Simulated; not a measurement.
# H2Al2SrF3CsCa, r2SCAN: a self-consistent calculation at fixed positions

Program: an electronic-structure code (development build), plane waves with its own PAW datasets. The cell is a stack of two films. It was generated, and needn't be a real material.

## Input

Lengths are in Å, energies in eV and positions fractional. Keys for the starting density, mixing and convergence are left out.

```yaml
crystal:
  lattice:
    - [4.688608, 0.004035, -0.000901]
    - [0.003949, 4.607817, -0.006638]
    - [-0.001776, -0.013363, 9.263722]
  atoms:
    - { symbol: H, position: [0.177939, 0.601502, 0.377287] }
    - { symbol: H, position: [0.979969, 0.603065, 0.076913] }
    - { symbol: Al, position: [0.571209, 0.548048, 0.359687] }
    - { symbol: Al, position: [0.6223, 0.549644, 0.07465] }
    - { symbol: Sr, position: [0.070052, 0.081502, 0.232334] }
    - { symbol: F, position: [0.495109, 0.519646, 0.873199] }
    - { symbol: F, position: [0.480168, 0.950238, 0.614377] }
    - { symbol: F, position: [0.000929, 0.955217, 0.858389] }
    - { symbol: Cs, position: [0.994083, 0.476935, 0.612935] }
    - { symbol: Ca, position: [0.497152, 0.993796, 0.849031] }
kpoints:
  mp_grid: { grid: [4, 4, 2], shift: [0.0, 0.5, 0.5] }
magnetization:
  spin_polarized: false
scf:
  occupations: { method: gaussian, width: 0.1819 }
  lower_state_search: "off"
hamiltonian:
  pseudopotentials: { kind: paw }
  xc: r2scan
basis:
  ecutwfc: 500
```

## Result

- Free energy: -14611.3834 eV per cell, -1461.1383 eV per atom (its zero depends on the PAW datasets)
- Energy extrapolated to zero smearing: -14611.3652 eV per cell
- Valence electrons: 58
- k-points at the start of the run: 16
- Spin: not polarised

Electrons near each atom are the smooth valence density's integral over a sphere (radii in Å: H 0.66, Al 1.40, Sr 1.40, F 0.96, Cs 1.40, Ca 1.40). The spheres may overlap, only waves up to 11 Å⁻¹ are summed, and the values aren't ionic charges.

| Atom | Electrons |
|---|---|
| H 1 | 0.66 |
| H 2 | 0.67 |
| Al 3 | 1.93 |
| Al 4 | 2.20 |
| Sr 5 | 7.97 |
| F 6 | 6.76 |
| F 7 | 6.70 |
| F 8 | 6.71 |
| Cs 9 | 6.73 |
| Ca 10 | 8.54 |

Long-wave Fourier components of the smooth valence density, as its integral over the cell times exp(-iG·r), in electrons:

| h k l | d, Å | Re | Im |
|---|---|---|---|
| 0 0 1 | 9.264 | 5.13 | 14.1 |
| 1 0 0 | 4.689 | -3.39 | -2.76 |
| 0 0 2 | 4.632 | -7.88 | 6.65 |
| 0 1 0 | 4.608 | 9.65 | 2.79 |
| 1 0 -1 | 4.184 | -0.84 | 12.0 |
| 1 0 1 | 4.183 | -3.90 | -10.0 |
| 0 1 -1 | 4.130 | 7.88 | -2.98 |
| 0 1 1 | 4.121 | -1.99 | 4.44 |
| 1 0 -2 | 3.296 | -3.62 | 7.15 |
| 1 0 2 | 3.295 | -3.36 | -2.54 |
| 1 1 0 | 3.289 | -0.36 | -6.27 |
| 1 -1 0 | 3.284 | 0.77 | 0.59 |
| 0 1 -2 | 3.271 | -5.69 | 0.30 |
| 0 1 2 | 3.262 | -9.47 | 4.55 |

This state isn't known to be the ground state.
